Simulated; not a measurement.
# Fe2S2, PBE +U: a self-consistent calculation at fixed positions

Program: an electronic-structure code (development build), plane waves with its own PAW datasets. The cell is strained, with displaced atoms. It was generated, and needn't be a real material.

## Input

Lengths are in Å, energies in eV and positions fractional. Keys for the starting density, mixing and convergence are left out.

```yaml
crystal:
  lattice:
    - [3.308386, -0.009871, 0.005076]
    - [-1.662742, 2.945044, 0.015622]
    - [0.008568, 0.035397, 5.567153]
  atoms:
    - { symbol: Fe, position: [0.068288, 0.988653, 0.988361], spin: 4.0 }
    - { symbol: Fe, position: [0.041226, 0.996036, 0.493397], spin: 4.0 }
    - { symbol: S, position: [0.366615, 0.674501, 0.228639], spin: 0.0 }
    - { symbol: S, position: [0.686935, 0.329633, 0.750371], spin: 0.0 }
kpoints:
  mp_grid: { grid: [6, 6, 3], shift: [0.5, 0.5, 0.5] }
magnetization:
  spin_polarized: true
scf:
  occupations: { method: fermi_dirac, width: 0.0487 }
hamiltonian:
  pseudopotentials: { kind: paw }
  xc: pbe
  hubbard:
    projectors: all-electron-ortho-atomic
    sites: [{ species: Fe, l: d, u_eff: 5.53 }]
basis:
  ecutwfc: 420
```

## Result

- Free energy: -10761.1924 eV per cell, -2690.2981 eV per atom (its zero depends on the PAW datasets)
- Energy extrapolated to zero smearing: -10761.1924 eV per cell
- Valence electrons: 44
- k-points at the start of the run: 54
- Spin: collinear
- Total spin moment of the cell: about 0.0 μB

Electrons near each atom are the smooth valence density's integral over a sphere (radii in Å: Fe 1.40, S 1.32). The spheres may overlap, only waves up to 11 Å⁻¹ are summed, and the values aren't ionic charges. The spin moments are the program's own, from other spheres that don't overlap.

| Atom | Electrons | Spin moment, μB |
|---|---|---|
| Fe 1 | 15.91 | 3.19 |
| Fe 2 | 15.58 | -3.31 |
| S 3 | 5.75 | 0.01 |
| S 4 | 5.78 | 0.01 |

Long-wave Fourier components of the smooth valence density, as the integral over the cell of the density times exp(-iG·r), in electrons:

| h k l | d, Å | Re | Im |
|---|---|---|---|
| 0 0 1 | 5.567 | 0.62 | 0.49 |
| 0 1 0 | 2.940 | 20.0 | 1.11 |
| 1 -1 0 | 2.891 | 18.0 | -8.10 |
| 1 0 0 | 2.876 | 18.2 | -7.04 |
| 0 0 2 | 2.783 | 17.0 | 1.87 |
| 0 1 1 | 2.613 | 3.29 | 0.99 |
| 0 1 -1 | 2.586 | -3.62 | 0.44 |
| 1 -1 -1 | 2.569 | -4.53 | -1.58 |
| 1 0 1 | 2.564 | -3.79 | -1.05 |
| 1 -1 1 | 2.562 | 2.69 | -2.11 |
| 1 0 -1 | 2.546 | 2.29 | -2.66 |
| 0 1 2 | 2.034 | 18.0 | 2.90 |
| 1 0 2 | 2.009 | 17.2 | -3.90 |
| 0 1 -2 | 2.009 | 17.2 | -1.18 |

This state isn't known to be the ground state.
